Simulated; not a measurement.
# Au2O2Cs6, PBE: a self-consistent calculation at fixed positions

Program: an electronic-structure code (development build), plane waves with its own PAW datasets. The cell matches entry 1510109 of the Crystallography Open Database, at 1.002 times its volume per atom.

## Input

Lengths are in Å, energies in eV and positions fractional. Keys for the starting density, mixing and convergence are left out.

```yaml
crystal:
  lattice:
    - [7.833957, 0.0, 0.0]
    - [-3.916978, 6.784407, 0.0]
    - [0.0, 0.0, 7.063568]
  atoms:
    - { symbol: Au, position: [0.6667, 0.3333, 0.25] }
    - { symbol: Au, position: [0.3334, 0.6667, 0.75] }
    - { symbol: O, position: [0.0, 0.0, 0.0] }
    - { symbol: O, position: [0.0, 0.0, 0.5] }
    - { symbol: Cs, position: [0.1598, 0.3196, 0.25] }
    - { symbol: Cs, position: [0.8402, 0.1598, 0.75] }
    - { symbol: Cs, position: [0.6804, 0.8402, 0.25] }
    - { symbol: Cs, position: [0.8402, 0.6804, 0.75] }
    - { symbol: Cs, position: [0.1598, 0.8402, 0.25] }
    - { symbol: Cs, position: [0.3196, 0.1598, 0.75] }
kpoints:
  mp_grid: { grid: [3, 3, 3], shift: [0.0, 0.0, 0.0] }
magnetization:
  spin_polarized: false
scf:
  occupations: { method: fermi_dirac }
  lower_state_search: "off"
hamiltonian:
  pseudopotentials: { kind: paw }
  xc: pbe
basis:
  ecutwfc: 420
```

## Result

- Free energy: -61460.6561 eV per cell, -6146.0656 eV per atom (its zero depends on the PAW datasets)
- Energy extrapolated to zero smearing: -61460.6557 eV per cell
- Valence electrons: 104
- k-points at the start of the run: 8
- Spin: not polarised

Electrons near each atom are the smooth valence density's integral over a sphere (radii in Å: Au 1.40, O 0.95, Cs 1.40). The spheres may overlap, only waves up to 11 Å⁻¹ are summed, and the values aren't ionic charges.

| Atom | Electrons |
|---|---|
| Au 1 | 17.75 |
| Au 2 | 17.75 |
| O 3 | 5.55 |
| O 4 | 5.55 |
| Cs 5 | 6.71 |
| Cs 6 | 6.72 |
| Cs 7 | 6.72 |
| Cs 8 | 6.71 |
| Cs 9 | 6.72 |
| Cs 10 | 6.72 |

Long-wave Fourier components of the smooth valence density, as its integral over the cell times exp(-iG·r), in electrons:

| h k l | d, Å | Re | Im |
|---|---|---|---|
| 0 1 0 | 6.784 | 3.83 | 0.00 |
| 1 0 0 | 6.784 | 3.83 | 0.01 |
| 1 -1 0 | 6.784 | 3.83 | 0.01 |
| 0 1 1 | 4.893 | -18.4 | 0.00 |
| 0 1 -1 | 4.893 | 18.4 | 0.00 |
| 1 0 1 | 4.893 | 18.4 | -0.01 |
| 1 0 -1 | 4.893 | -18.4 | 0.01 |
| 1 -1 1 | 4.893 | -18.4 | 0.01 |
| 1 -1 -1 | 4.893 | 18.4 | -0.01 |
| 1 1 0 | 3.917 | 30.4 | -0.01 |
| 1 -2 0 | 3.917 | 30.4 | -0.01 |
| 2 -1 0 | 3.917 | 30.4 | -0.02 |
| 0 0 2 | 3.532 | -40.4 | 0.00 |
| 0 2 0 | 3.392 | -14.2 | 0.00 |

This state isn't known to be the ground state.
